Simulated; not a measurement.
# Y2V2O6, CAM-B3LYP: a self-consistent calculation at fixed positions

Program: an electronic-structure code (development build), plane waves with its own PAW datasets. The cell is a known structure type with other elements put in, at an estimated volume. It was generated, and needn't be a real material.

## Input

Lengths are in Å, energies in eV and positions fractional. Keys for the starting density, mixing and convergence are left out.

```yaml
crystal:
  lattice:
    - [1.805552, 3.127319, 0.0]
    - [-3.611114, 0.0, 0.0]
    - [0.0, 0.0, 11.294087]
  atoms:
    - { symbol: "Y", position: [0.0, 0.0, 0.0] }
    - { symbol: "Y", position: [0.0, 0.0, 0.5] }
    - { symbol: V, position: [0.66667, 0.33334, 0.25] }
    - { symbol: V, position: [0.33333, 0.66667, 0.75] }
    - { symbol: O, position: [0.0, 0.0, 0.25] }
    - { symbol: O, position: [0.0, 0.0, 0.75] }
    - { symbol: O, position: [0.66667, 0.33334, 0.08707] }
    - { symbol: O, position: [0.33333, 0.66667, 0.58707] }
    - { symbol: O, position: [0.66667, 0.33334, 0.41293] }
    - { symbol: O, position: [0.33334, 0.66667, 0.91293] }
kpoints:
  mp_grid: { grid: [4, 4, 1], shift: [0, 0, 0] }
magnetization:
  spin_polarized: false
scf:
  occupations: { method: fermi_dirac }
hamiltonian:
  pseudopotentials: { kind: paw }
  xc: cam_b3lyp
basis:
  ecutwfc: 420
```

## Result

The hybrid ran on the mesh above. Its free energy and density were then corrected to a 6×6×2 mesh, by adding the change that a BLYP run showed between the two meshes.

- Free energy: -16988.8158 eV per cell, -1698.8816 eV per atom (its zero depends on the PAW datasets)
- Valence electrons: 84
- k-points at the start of the run: 4
- Spin: not polarised

Electrons near each atom are the smooth valence density's integral over a sphere (radii in Å: Y 1.40, V 1.40, O 0.95). The spheres may overlap, only waves up to 11 Å⁻¹ are summed, and the values aren't ionic charges.

| Atom | Electrons |
|---|---|
| Y 1 | 8.91 |
| Y 2 | 8.91 |
| V 3 | 12.87 |
| V 4 | 12.87 |
| O 5 | 5.68 |
| O 6 | 5.68 |
| O 7 | 5.85 |
| O 8 | 5.85 |
| O 9 | 5.85 |
| O 10 | 5.85 |

Long-wave Fourier components of the smooth valence density, as its integral over the cell times exp(-iG·r), in electrons:

| h k l | d, Å | Re | Im |
|---|---|---|---|
| 0 0 2 | 5.647 | -6.13 | 0.00 |
| 0 1 0 | 3.127 | 2.40 | 0.00 |
| 1 0 0 | 3.127 | 2.40 | 0.00 |
| 1 -1 0 | 3.127 | 2.40 | 0.00 |
| 0 1 1 | 3.014 | -22.6 | 0.00 |
| 0 1 -1 | 3.014 | 22.6 | 0.00 |
| 1 0 1 | 3.014 | 22.6 | 0.00 |
| 1 0 -1 | 3.014 | -22.6 | 0.00 |
| 1 -1 1 | 3.014 | -22.6 | 0.00 |
| 1 -1 -1 | 3.014 | 22.6 | 0.00 |
| 0 0 4 | 2.824 | 24.1 | 0.00 |
| 0 1 2 | 2.736 | 4.62 | 0.00 |
| 0 1 -2 | 2.736 | 4.62 | 0.00 |
| 1 0 2 | 2.736 | 4.62 | 0.00 |

This state isn't known to be the ground state.
